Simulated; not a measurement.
# O2NaFe, PBE with spin-orbit coupling: a self-consistent calculation at fixed positions

Program: an electronic-structure code (development build), plane waves with its own PAW datasets. The cell is a known structure type with other elements put in, at an estimated volume. It was generated, and needn't be a real material.

## Input

Lengths are in Å, energies in eV and positions fractional. Keys for the starting density, mixing and convergence are left out.

```yaml
crystal:
  lattice:
    - [0.0, 2.79150312, 0.0]
    - [2.74758091, -1.39575156, 0.0]
    - [-0.55610496, 1.39575156, -5.18794049]
  atoms:
    - { symbol: O, position: [0.278, 0.761, 0.205] }
    - { symbol: O, position: [0.722, 0.239, 0.795] }
    - { symbol: Na, position: [0.5, 0.5, 0.5] }
    - { symbol: Fe, position: [0.0, 0.0, 0.0], spin: 4, spin_axis: [-0.10296, 0.25842, -0.96053] }
kpoints:
  mp_grid: { grid: [7, 7, 4], shift: [0.0, 0.0, 0.5] }
magnetization:
  noncollinear: true
  spin_orbit: true
scf:
  occupations: { method: cold, width: 0.0315 }
hamiltonian:
  pseudopotentials: { kind: paw_fr }
  xc: pbe
basis:
  ecutwfc: 420
```

## Result

- Free energy: -7102.4059 eV per cell, -1775.6015 eV per atom (its zero depends on the PAW datasets)
- Energy extrapolated to zero smearing: -7102.4059 eV per cell
- Valence electrons: 37
- k-points at the start of the run: 98
- Spin: spinor wavefunctions
- Total spin moment of the cell: about (2.8, 0.0, -1.1) μB

Electrons near each atom are the smooth valence density's integral over a sphere (radii in Å: O 0.95, Na 1.40, Fe 1.40). The spheres may overlap, only waves up to 11 Å⁻¹ are summed, and the values aren't ionic charges. The spin moments are the program's own, under a smooth weight round each atom that overlaps its neighbours', so an atom can show some of a neighbour's spin and they needn't add up to the total.

| Atom | Electrons | Spin moment (x, y, z), μB |
|---|---|---|
| O 1 | 5.71 | 0.39, 0.00, -0.15 |
| O 2 | 5.71 | 0.39, 0.00, -0.15 |
| Na 3 | 8.67 | 0.01, 0.00, -0.01 |
| Fe 4 | 16.38 | 2.39, -0.01, -0.90 |

Long-wave Fourier components of the smooth valence density, as the integral over the cell of the density times exp(-iG·r), in electrons:

| h k l | d, Å | Re | Im |
|---|---|---|---|
| 0 0 1 | 5.188 | 9.10 | 0.00 |
| 0 1 0 | 2.732 | 4.85 | 0.00 |
| 0 0 2 | 2.594 | 9.69 | 0.00 |
| 0 1 -1 | 2.531 | 8.93 | 0.00 |
| 1 0 0 | 2.445 | 2.56 | 0.00 |
| 1 -1 1 | 2.445 | 2.56 | 0.00 |
| 1 0 1 | 2.391 | 8.34 | 0.00 |
| 1 -1 0 | 2.391 | 8.33 | 0.00 |
| 0 1 1 | 2.318 | 22.4 | 0.00 |
| 1 0 -1 | 2.067 | 19.8 | 0.00 |
| 1 -1 2 | 2.067 | 19.8 | 0.00 |
| 0 1 -2 | 1.990 | -0.45 | 0.00 |
| 1 0 2 | 1.974 | 0.80 | 0.00 |
| 1 -1 -1 | 1.974 | 0.80 | 0.00 |

This state isn't known to be the ground state.
